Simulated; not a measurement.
# Se5Cu9, r2SCAN: a self-consistent calculation at fixed positions

Program: an electronic-structure code (development build), plane waves with its own PAW datasets. The cell is a known structure type with other elements put in, then strained and with its atoms displaced. It was generated, and needn't be a real material.

## Input

Lengths are in Å, energies in eV and positions fractional. Keys for the starting density, mixing and convergence are left out.

```yaml
crystal:
  lattice:
    - [4.101146, -0.035171, -0.045277]
    - [-2.081032, 3.523799, 0.071918]
    - [-2.245598, 1.418661, 16.800072]
  atoms:
    - { symbol: Se, position: [0.020264, 0.012475, 0.99463] }
    - { symbol: Cu, position: [0.076915, 0.941194, 0.188694] }
    - { symbol: Cu, position: [0.942429, 0.085581, 0.815224] }
    - { symbol: Se, position: [0.179863, 0.799576, 0.599199] }
    - { symbol: Se, position: [0.806727, 0.211171, 0.402479] }
    - { symbol: Cu, position: [0.370652, 0.669716, 0.048237] }
    - { symbol: Cu, position: [0.668184, 0.362531, 0.946881] }
    - { symbol: Cu, position: [0.127914, 0.852297, 0.396945] }
    - { symbol: Cu, position: [0.839113, 0.09014, 0.606385] }
    - { symbol: Cu, position: [0.487926, 0.487152, 0.492905] }
    - { symbol: Cu, position: [0.252606, 0.756029, 0.753966] }
    - { symbol: Cu, position: [0.719036, 0.246781, 0.24421] }
    - { symbol: Se, position: [0.399254, 0.591986, 0.201543] }
    - { symbol: Se, position: [0.598579, 0.377074, 0.802751] }
kpoints:
  mp_grid: { grid: [5, 5, 1], shift: [0.5, 0.0, 0.5] }
magnetization:
  spin_polarized: false
scf:
  occupations: { method: fermi_dirac }
  lower_state_search: "off"
hamiltonian:
  pseudopotentials: { kind: paw }
  xc: r2scan
basis:
  ecutwfc: 500
```

## Result

- Free energy: -87071.9732 eV per cell, -6219.4267 eV per atom (its zero depends on the PAW datasets)
- Energy extrapolated to zero smearing: -87071.8962 eV per cell
- Valence electrons: 251
- k-points at the start of the run: 13
- Spin: not polarised

Electrons near each atom are the smooth valence density's integral over a sphere (radii in Å: Se 1.40, Cu 1.40). The spheres may overlap, only waves up to 11 Å⁻¹ are summed, and the values aren't ionic charges.

| Atom | Electrons |
|---|---|
| Se 1 | 15.20 |
| Cu 2 | 18.73 |
| Cu 3 | 18.77 |
| Se 4 | 15.18 |
| Se 5 | 15.21 |
| Cu 6 | 18.37 |
| Cu 7 | 18.52 |
| Cu 8 | 18.60 |
| Cu 9 | 18.60 |
| Cu 10 | 18.08 |
| Cu 11 | 18.59 |
| Cu 12 | 18.65 |
| Se 13 | 15.36 |
| Se 14 | 15.41 |

Long-wave Fourier components of the smooth valence density, as its integral over the cell times exp(-iG·r), in electrons:

| h k l | d, Å | Re | Im |
|---|---|---|---|
| 0 0 1 | 16.753 | 2.79 | 0.39 |
| 0 0 2 | 8.377 | -4.53 | 4.10 |
| 0 0 3 | 5.584 | -20.0 | 1.55 |
| 0 0 4 | 4.188 | 29.1 | 7.22 |
| 1 -1 -1 | 3.565 | 16.5 | 2.32 |
| 1 -1 0 | 3.514 | -8.41 | -4.82 |
| 1 0 0 | 3.504 | 11.9 | -0.24 |
| 0 1 0 | 3.490 | 17.9 | -0.68 |
| 0 1 1 | 3.484 | -4.54 | 0.56 |
| 1 0 -1 | 3.482 | -3.71 | -4.61 |
| 1 -1 -2 | 3.460 | -5.41 | 4.91 |
| 1 0 1 | 3.379 | -12.0 | 3.91 |
| 0 1 -1 | 3.352 | -10.0 | -6.43 |
| 0 0 5 | 3.351 | 105 | -6.83 |

This state isn't known to be the ground state.
